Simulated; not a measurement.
# S4GaInCd, r2SCAN: a self-consistent calculation at fixed positions

Program: an electronic-structure code (development build), plane waves with its own PAW datasets. The cell is disordered. It was generated, and needn't be a real material.

## Input

Lengths are in Å, energies in eV and positions fractional. Keys for the starting density, mixing and convergence are left out.

```yaml
crystal:
  lattice:
    - [5.169886, 0.441403, -1.389064]
    - [-0.004192, 5.666385, 0.833673]
    - [0.099923, -0.603874, 5.656585]
  atoms:
    - { symbol: S, position: [0.445505, 0.978841, 0.470751] }
    - { symbol: S, position: [0.801675, 0.290199, 0.659024] }
    - { symbol: Ga, position: [0.281546, 0.908983, 0.962344] }
    - { symbol: In, position: [0.954817, 0.752607, 0.468779] }
    - { symbol: Cd, position: [0.973103, 0.263736, 0.199522] }
    - { symbol: S, position: [0.474986, 0.493902, 0.252006] }
    - { symbol: S, position: [0.314741, 0.345609, 0.717612] }
kpoints:
  mp_grid: { grid: [4, 3, 3], shift: [0.5, 0.0, 0.5] }
magnetization:
  spin_polarized: false
scf:
  occupations: { method: fermi_dirac, width: 0.0384 }
  lower_state_search: "off"
hamiltonian:
  pseudopotentials: { kind: paw }
  xc: r2scan
basis:
  ecutwfc: 500
```

## Result

- Free energy: -21290.6855 eV per cell, -3041.5265 eV per atom (its zero depends on the PAW datasets)
- Energy extrapolated to zero smearing: -21290.6764 eV per cell
- Valence electrons: 70
- k-points at the start of the run: 18
- Spin: not polarised

Electrons near each atom are the smooth valence density's integral over a sphere (radii in Å: S 1.32, Ga 1.40, In 1.40, Cd 1.40). The spheres may overlap, only waves up to 11 Å⁻¹ are summed, and the values aren't ionic charges.

| Atom | Electrons |
|---|---|
| S 1 | 5.04 |
| S 2 | 5.03 |
| Ga 3 | 11.56 |
| In 4 | 11.24 |
| Cd 5 | 18.50 |
| S 6 | 5.04 |
| S 7 | 5.01 |

Long-wave Fourier components of the smooth valence density, as the integral over the cell of the density times exp(-iG·r), in electrons:

| h k l | d, Å | Re | Im |
|---|---|---|---|
| 0 1 0 | 5.714 | 4.30 | -8.60 |
| 0 0 1 | 5.503 | -2.16 | -13.0 |
| 1 0 0 | 5.195 | 15.6 | -7.29 |
| 1 0 -1 | 4.364 | -7.81 | 1.33 |
| 0 1 1 | 4.071 | -3.23 | -3.00 |
| 1 1 0 | 3.953 | 4.19 | -16.2 |
| 0 1 -1 | 3.865 | 13.4 | -9.82 |
| 1 -1 0 | 3.743 | -8.07 | -0.28 |
| 1 1 -1 | 3.476 | 18.6 | -17.5 |
| 1 -1 -1 | 3.461 | -18.9 | 6.62 |
| 1 0 1 | 3.378 | 2.01 | -22.8 |
| 1 1 1 | 2.998 | -3.04 | -19.4 |
| 0 2 0 | 2.857 | -14.6 | 14.5 |
| 1 -1 1 | 2.825 | 5.57 | 4.27 |

This state isn't known to be the ground state.
